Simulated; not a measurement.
# SrO6Re, PBE: a self-consistent calculation at fixed positions

Program: an electronic-structure code (development build), plane waves with its own PAW datasets. The system is an isolated atom, molecule or cluster in a periodic box.

## Input

Lengths are in Å, energies in eV and positions fractional. Keys for the starting density, mixing and convergence are left out.

```yaml
crystal:
  lattice:
    - [14.338974, 0.0, 0.0]
    - [0.0, 14.585448, 0.0]
    - [0.0, 0.0, 15.925474]
  atoms:
    - { symbol: Sr, position: [0.603657461, 0.5464552, 0.356858789] }
    - { symbol: O, position: [0.445944477, 0.5145732, 0.430629317] }
    - { symbol: Re, position: [0.500403165, 0.498481844, 0.539333112], spin: 2 }
    - { symbol: O, position: [0.603233954, 0.435099547, 0.491148733] }
    - { symbol: O, position: [0.560041506, 0.61035512, 0.527234614] }
    - { symbol: O, position: [0.432602841, 0.38964488, 0.548270083] }
    - { symbol: O, position: [0.546500232, 0.48584148, 0.643141211] }
    - { symbol: O, position: [0.396342539, 0.561609877, 0.5840786] }
kpoints:
  mp_grid: { grid: [1, 1, 1], shift: [0.0, 0.0, 0.0] }
magnetization:
  spin_polarized: true
scf:
  occupations: { method: cold, width: 0.0485 }
hamiltonian:
  pseudopotentials: { kind: paw }
  xc: pbe
basis:
  ecutwfc: 420
```

## Result

- Free energy: -17807.3577 eV per cell, -2225.9197 eV per atom (its zero depends on the PAW datasets)
- Energy extrapolated to zero smearing: -17807.3577 eV per cell
- Valence electrons: 61
- k-points at the start of the run: 1
- Spin: collinear
- Total spin moment of the cell: about -3.0 μB

Electrons near each atom are the smooth valence density's integral over a sphere (radii in Å: Sr 1.40, O 0.95, Re 1.40). The spheres may overlap, only waves up to 11 Å⁻¹ are summed, and the values aren't ionic charges. The spin moments are the program's own, from other spheres that don't overlap.

| Atom | Electrons | Spin moment, μB |
|---|---|---|
| Sr 1 | 7.91 | 0.01 |
| O 2 | 5.56 | -0.36 |
| Re 3 | 15.19 | 0.12 |
| O 4 | 5.56 | -0.26 |
| O 5 | 5.58 | -0.29 |
| O 6 | 5.47 | -0.62 |
| O 7 | 5.55 | -0.47 |
| O 8 | 5.42 | -0.80 |

Long-wave Fourier components of the smooth valence density, as its integral over the cell times exp(-iG·r), in electrons:

| h k l | d, Å | Re | Im |
|---|---|---|---|
| 0 0 1 | 15.925 | -52.2 | 4.54 |
| 0 1 0 | 14.585 | -55.4 | 2.22 |
| 1 0 0 | 14.339 | -53.8 | 4.72 |
| 0 1 1 | 10.756 | 48.9 | -5.14 |
| 0 1 -1 | 10.756 | 45.4 | 2.63 |
| 1 0 1 | 10.656 | 50.2 | -7.82 |
| 1 0 -1 | 10.656 | 42.2 | 2.08 |
| 1 1 0 | 10.225 | 47.7 | -6.16 |
| 1 -1 0 | 10.225 | 50.2 | -2.61 |
| 1 1 1 | 8.604 | -46.0 | 9.01 |
| 1 1 -1 | 8.604 | -35.9 | -1.65 |
| 1 -1 1 | 8.604 | -44.7 | 4.87 |
| 1 -1 -1 | 8.604 | -40.7 | -1.78 |
| 0 0 2 | 7.963 | 31.8 | -9.22 |

This state isn't known to be the ground state.
